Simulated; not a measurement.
# Zn2GaNiS4LaPd2Si2, r2SCAN: a self-consistent calculation at fixed positions

Program: an electronic-structure code (development build), plane waves with its own PAW datasets. The cell is a stack of two films. It was generated, and needn't be a real material.

## Input

Lengths are in Å, energies in eV and positions fractional. Keys for the starting density, mixing and convergence are left out.

```yaml
crystal:
  lattice:
    - [4.771378, -0.016794, 0.016703]
    - [2.365982, 5.611942, 0.050958]
    - [0.032166, 0.06992, 9.186893]
  atoms:
    - { symbol: Zn, position: [0.736244, 0.56881, 0.408695] }
    - { symbol: Zn, position: [0.28402, 0.405118, 0.11939] }
    - { symbol: Ga, position: [0.37294, 0.167077, 0.582924] }
    - { symbol: Ni, position: [0.011571, 0.979524, 0.254848] }
    - { symbol: S, position: [0.257138, 0.857707, 0.485225] }
    - { symbol: S, position: [0.607698, 0.270005, 0.343395] }
    - { symbol: S, position: [0.87623, 0.643274, 0.176713] }
    - { symbol: S, position: [0.140844, 0.096534, 0.03967] }
    - { symbol: La, position: [0.842546, 0.196549, 0.788152] }
    - { symbol: Pd, position: [0.51672, 0.750186, 0.878178] }
    - { symbol: Pd, position: [0.136349, 0.625397, 0.716689] }
    - { symbol: Si, position: [0.131364, 0.584523, 0.921122] }
    - { symbol: Si, position: [0.514573, 0.784612, 0.647186] }
kpoints:
  mp_grid: { grid: [4, 3, 2], shift: [0.5, 0.5, 0.0] }
magnetization:
  spin_polarized: false
scf:
  occupations: { method: fermi_dirac, width: 0.062 }
  lower_state_search: "off"
hamiltonian:
  pseudopotentials: { kind: paw }
  xc: r2scan
basis:
  ecutwfc: 500
```

## Result

- Free energy: -41424.5852 eV per cell, -3186.5066 eV per atom (its zero depends on the PAW datasets)
- Energy extrapolated to zero smearing: -41424.5350 eV per cell
- Valence electrons: 134
- k-points at the start of the run: 12
- Spin: not polarised

Electrons near each atom are the smooth valence density's integral over a sphere (radii in Å: Zn 1.40, Ga 1.40, Ni 1.38, S 1.32, La 1.40, Pd 1.40, Si 1.40). The spheres may overlap, only waves up to 11 Å⁻¹ are summed, and the values aren't ionic charges.

| Atom | Electrons |
|---|---|
| Zn 1 | 11.43 |
| Zn 2 | 11.96 |
| Ga 3 | 12.25 |
| Ni 4 | 17.60 |
| S 5 | 5.80 |
| S 6 | 5.43 |
| S 7 | 5.59 |
| S 8 | 5.44 |
| La 9 | 8.20 |
| Pd 10 | 17.55 |
| Pd 11 | 17.79 |
| Si 12 | 4.76 |
| Si 13 | 4.66 |

Long-wave Fourier components of the smooth valence density, as its integral over the cell times exp(-iG·r), in electrons:

| h k l | d, Å | Re | Im |
|---|---|---|---|
| 0 0 1 | 9.186 | -1.13 | 5.74 |
| 0 1 0 | 5.620 | -3.41 | 14.2 |
| 0 1 1 | 4.827 | -15.7 | -3.99 |
| 0 1 -1 | 4.762 | 9.38 | 14.6 |
| 0 0 2 | 4.593 | -20.2 | 1.55 |
| 1 0 0 | 4.403 | 5.16 | -15.9 |
| 1 1 0 | 4.381 | 4.99 | -1.52 |
| 1 1 1 | 3.973 | 2.99 | -11.5 |
| 1 0 1 | 3.971 | 11.4 | -20.7 |
| 1 0 -1 | 3.970 | -8.27 | 11.3 |
| 1 1 -1 | 3.935 | 2.63 | 9.27 |
| 0 1 2 | 3.583 | -22.6 | -8.31 |
| 0 1 -2 | 3.530 | 14.6 | -8.21 |
| 1 1 2 | 3.190 | 8.94 | -3.10 |

This state isn't known to be the ground state.
